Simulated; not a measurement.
# TiSbNi, a composed functional: a self-consistent calculation at fixed positions

Program: an electronic-structure code (development build), plane waves with its own PAW datasets. The cell matches entry 1538125 of the Crystallography Open Database, at 0.971 times its volume per atom.

## Input

Lengths are in Å, energies in eV and positions fractional. Keys for the starting density, mixing and convergence are left out.

```yaml
crystal:
  lattice:
    - [0.0, 2.906855, 2.906855]
    - [2.906855, 0.0, 2.906855]
    - [2.906855, 2.906855, 0.0]
  atoms:
    - { symbol: Ti, position: [0.25, 0.25, 0.25] }
    - { symbol: Sb, position: [0.5, 0.5, 0.5] }
    - { symbol: Ni, position: [0.0, 0.0, 0.0] }
kpoints:
  mp_grid: { grid: [3, 3, 3], shift: [0, 0, 0] }
magnetization:
  spin_polarized: false
scf:
  occupations: { method: gaussian, width: 0.0358 }
hamiltonian:
  pseudopotentials: { kind: paw }
  xc: { preset: r2scan0, exx: 0.16 }
basis:
  ecutwfc: 500
```

## Result

The hybrid ran on the mesh above. Its free energy and density were then corrected to a 5×5×5 mesh, by adding the change that an r2SCAN run showed between the two meshes.

- Free energy: -14845.2956 eV per cell, -4948.4319 eV per atom (its zero depends on the PAW datasets)
- Valence electrons: 45
- k-points at the start of the run: 4
- Spin: not polarised

Electrons near each atom are the smooth valence density's integral over a sphere (radii in Å: Ti 1.40, Sb 1.40, Ni 1.38). The spheres may overlap, only waves up to 11 Å⁻¹ are summed, and the values aren't ionic charges.

| Atom | Electrons |
|---|---|
| Ti 1 | 11.41 |
| Sb 2 | 13.54 |
| Ni 3 | 17.79 |

Long-wave Fourier components of the smooth valence density, as its integral over the cell times exp(-iG·r), in electrons:

| h k l | d, Å | Re | Im |
|---|---|---|---|
| 0 0 1 | 3.357 | 4.67 | -7.90 |
| 0 1 0 | 3.357 | 4.67 | -7.90 |
| 1 0 0 | 3.357 | 4.67 | -7.90 |
| 1 1 1 | 3.357 | 4.67 | 7.90 |
| 0 1 1 | 2.907 | 15.1 | 0.00 |
| 1 0 1 | 2.907 | 15.1 | 0.00 |
| 1 1 0 | 2.907 | 15.1 | 0.00 |
| 0 1 -1 | 2.055 | 21.8 | 0.00 |
| 1 0 -1 | 2.055 | 21.8 | 0.00 |
| 1 1 2 | 2.055 | 21.8 | 0.00 |
| 1 -1 0 | 2.055 | 21.8 | 0.00 |
| 1 2 1 | 2.055 | 21.8 | 0.00 |
| 2 1 1 | 2.055 | 21.8 | 0.00 |
| 0 1 2 | 1.753 | 4.44 | 3.91 |

A later search on this cell and these settings reached a state 15 meV per atom lower, so the state above isn't the ground state.
